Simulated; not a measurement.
# Ca6N2P2Rh4Sn2Cu2, PBE: a self-consistent calculation at fixed positions

Program: an electronic-structure code (development build), plane waves with its own PAW datasets. The cell is a stack of two films. It was generated, and needn't be a real material.

## Input

Lengths are in Å, energies in eV and positions fractional. Keys for the starting density, mixing and convergence are left out.

```yaml
crystal:
  lattice:
    - [4.609607, 0.033507, -0.016597]
    - [0.033507, 4.747249, 0.045076]
    - [-0.059083, 0.160457, 16.676487]
  atoms:
    - { symbol: Ca, position: [0.560818, 0.02428, 0.07955] }
    - { symbol: Ca, position: [0.552336, 0.051368, 0.38795] }
    - { symbol: Ca, position: [0.077366, 0.498631, 0.078029] }
    - { symbol: Ca, position: [0.058871, 0.509719, 0.396614] }
    - { symbol: Ca, position: [0.044458, 0.066438, 0.242089] }
    - { symbol: Ca, position: [0.059219, 0.041431, 0.554307] }
    - { symbol: "N", position: [0.039189, 0.076436, 0.084741] }
    - { symbol: "N", position: [0.108566, 0.05452, 0.396271] }
    - { symbol: P, position: [0.58852, 0.550591, 0.240673] }
    - { symbol: P, position: [0.575142, 0.557644, 0.56049] }
    - { symbol: Rh, position: [0.98784, 0.181479, 0.782013] }
    - { symbol: Rh, position: [0.557141, 0.723642, 0.956442] }
    - { symbol: Rh, position: [0.513604, 0.698236, 0.786774] }
    - { symbol: Rh, position: [0.04188, 0.260793, 0.952879] }
    - { symbol: Sn, position: [0.519042, 0.214272, 0.689815] }
    - { symbol: Sn, position: [0.006467, 0.701826, 0.878066] }
    - { symbol: Cu, position: [0.020529, 0.75234, 0.69368] }
    - { symbol: Cu, position: [0.530148, 0.219739, 0.881718] }
kpoints:
  mp_grid: { grid: [4, 4, 1], shift: [0.0, 0.0, 0.5] }
magnetization:
  spin_polarized: false
scf:
  occupations: { method: fermi_dirac }
  lower_state_search: "off"
hamiltonian:
  pseudopotentials: { kind: paw }
  xc: pbe
basis:
  ecutwfc: 420
```

## Result

- Free energy: -64096.2606 eV per cell, -3560.9034 eV per atom (its zero depends on the PAW datasets)
- Energy extrapolated to zero smearing: -64096.1344 eV per cell
- Valence electrons: 214
- k-points at the start of the run: 10
- Spin: not polarised

Electrons near each atom are the smooth valence density's integral over a sphere (radii in Å: Ca 1.40, N 1.02, P 1.39, Rh 1.40, Sn 1.40, Cu 1.40). The spheres may overlap, only waves up to 11 Å⁻¹ are summed, and the values aren't ionic charges.

| Atom | Electrons |
|---|---|
| Ca 1 | 8.76 |
| Ca 2 | 8.75 |
| Ca 3 | 8.99 |
| Ca 4 | 8.61 |
| Ca 5 | 8.42 |
| Ca 6 | 8.43 |
| N 7 | 4.80 |
| N 8 | 4.83 |
| P 9 | 4.22 |
| P 10 | 4.21 |
| Rh 11 | 16.15 |
| Rh 12 | 16.31 |
| Rh 13 | 16.10 |
| Rh 14 | 16.36 |
| Sn 15 | 12.22 |
| Sn 16 | 12.55 |
| Cu 17 | 18.31 |
| Cu 18 | 18.50 |

Long-wave Fourier components of the smooth valence density, as its integral over the cell times exp(-iG·r), in electrons:

| h k l | d, Å | Re | Im |
|---|---|---|---|
| 0 0 1 | 16.674 | 40.8 | 58.2 |
| 0 0 2 | 8.337 | -9.01 | 33.7 |
| 0 0 3 | 5.558 | 11.6 | -9.66 |
| 0 1 0 | 4.746 | 16.1 | -8.94 |
| 1 0 0 | 4.609 | 16.3 | -0.97 |
| 0 1 1 | 4.588 | -14.8 | -9.93 |
| 0 1 -1 | 4.542 | 0.48 | -1.69 |
| 1 0 -1 | 4.451 | -3.40 | 10.4 |
| 1 0 1 | 4.434 | -15.3 | 1.89 |
| 0 0 4 | 4.168 | -7.81 | 17.5 |
| 0 1 2 | 4.159 | 5.78 | -12.3 |
| 0 1 -2 | 4.091 | -13.7 | -1.91 |
| 1 0 -2 | 4.046 | 0.06 | 10.0 |
| 1 0 2 | 4.021 | -7.60 | -15.0 |

This state isn't known to be the ground state.
